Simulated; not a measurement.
# Zn4Th2, PBE: a self-consistent calculation at fixed positions

Program: an electronic-structure code (development build), plane waves with its own PAW datasets. The cell is a known structure type with other elements put in, at an estimated volume. It was generated, and needn't be a real material.

## Input

Lengths are in Å, energies in eV and positions fractional. Keys for the starting density, mixing and convergence are left out.

```yaml
crystal:
  lattice:
    - [-2.265448, 3.578655, 3.884714]
    - [4.530896, 0.0, 0.0]
    - [2.265448, 3.578655, -3.884714]
  atoms:
    - { symbol: Zn, position: [0.2073, 0.1663, 0.8747] }
    - { symbol: Zn, position: [0.6253, 0.1663, 0.2927] }
    - { symbol: Zn, position: [0.7927, 0.8337, 0.1253] }
    - { symbol: Zn, position: [0.3747, 0.8337, 0.7073] }
    - { symbol: Th, position: [0.7781, 0.5281, 0.7219] }
    - { symbol: Th, position: [0.2219, 0.4719, 0.2781] }
kpoints:
  mp_grid: { grid: [4, 5, 4], shift: [0.0, 0.0, 0.0] }
magnetization:
  spin_polarized: false
scf:
  occupations: { method: fermi_dirac }
  lower_state_search: "off"
hamiltonian:
  pseudopotentials: { kind: paw }
  xc: pbe
basis:
  ecutwfc: 420
```

## Result

- Free energy: -39745.2462 eV per cell, -6624.2077 eV per atom (its zero depends on the PAW datasets)
- Energy extrapolated to zero smearing: -39745.1514 eV per cell
- Valence electrons: 72
- k-points at the start of the run: 27
- Spin: not polarised

Electrons near each atom are the smooth valence density's integral over a sphere (radii in Å: Zn 1.40, Th 1.40). The spheres may overlap, only waves up to 11 Å⁻¹ are summed, and the values aren't ionic charges.

| Atom | Electrons |
|---|---|
| Zn 1 | 11.42 |
| Zn 2 | 11.42 |
| Zn 3 | 11.42 |
| Zn 4 | 11.42 |
| Th 5 | 8.55 |
| Th 6 | 8.55 |

Long-wave Fourier components of the smooth valence density, as the integral over the cell of the density times exp(-iG·r), in electrons:

| h k l | d, Å | Re | Im |
|---|---|---|---|
| 1 0 0 | 5.264 | -6.50 | 0.00 |
| 0 0 1 | 5.264 | 6.50 | 0.00 |
| 0 1 0 | 3.914 | 7.68 | 0.00 |
| 1 -1 -1 | 3.914 | 7.68 | 0.00 |
| 1 0 -1 | 3.885 | -7.99 | 0.00 |
| 1 0 1 | 3.579 | 21.8 | 0.00 |
| 1 1 0 | 2.727 | -9.12 | 0.00 |
| 2 -1 -1 | 2.727 | -9.12 | 0.00 |
| 0 1 -1 | 2.727 | 9.12 | 0.00 |
| 1 -1 -2 | 2.727 | 9.12 | 0.00 |
| 0 1 2 | 2.641 | 19.0 | 0.00 |
| 1 1 1 | 2.641 | 19.1 | 0.00 |
| 1 -1 1 | 2.641 | 19.1 | 0.00 |
| 2 -1 0 | 2.641 | 19.0 | 0.00 |

This state isn't known to be the ground state.
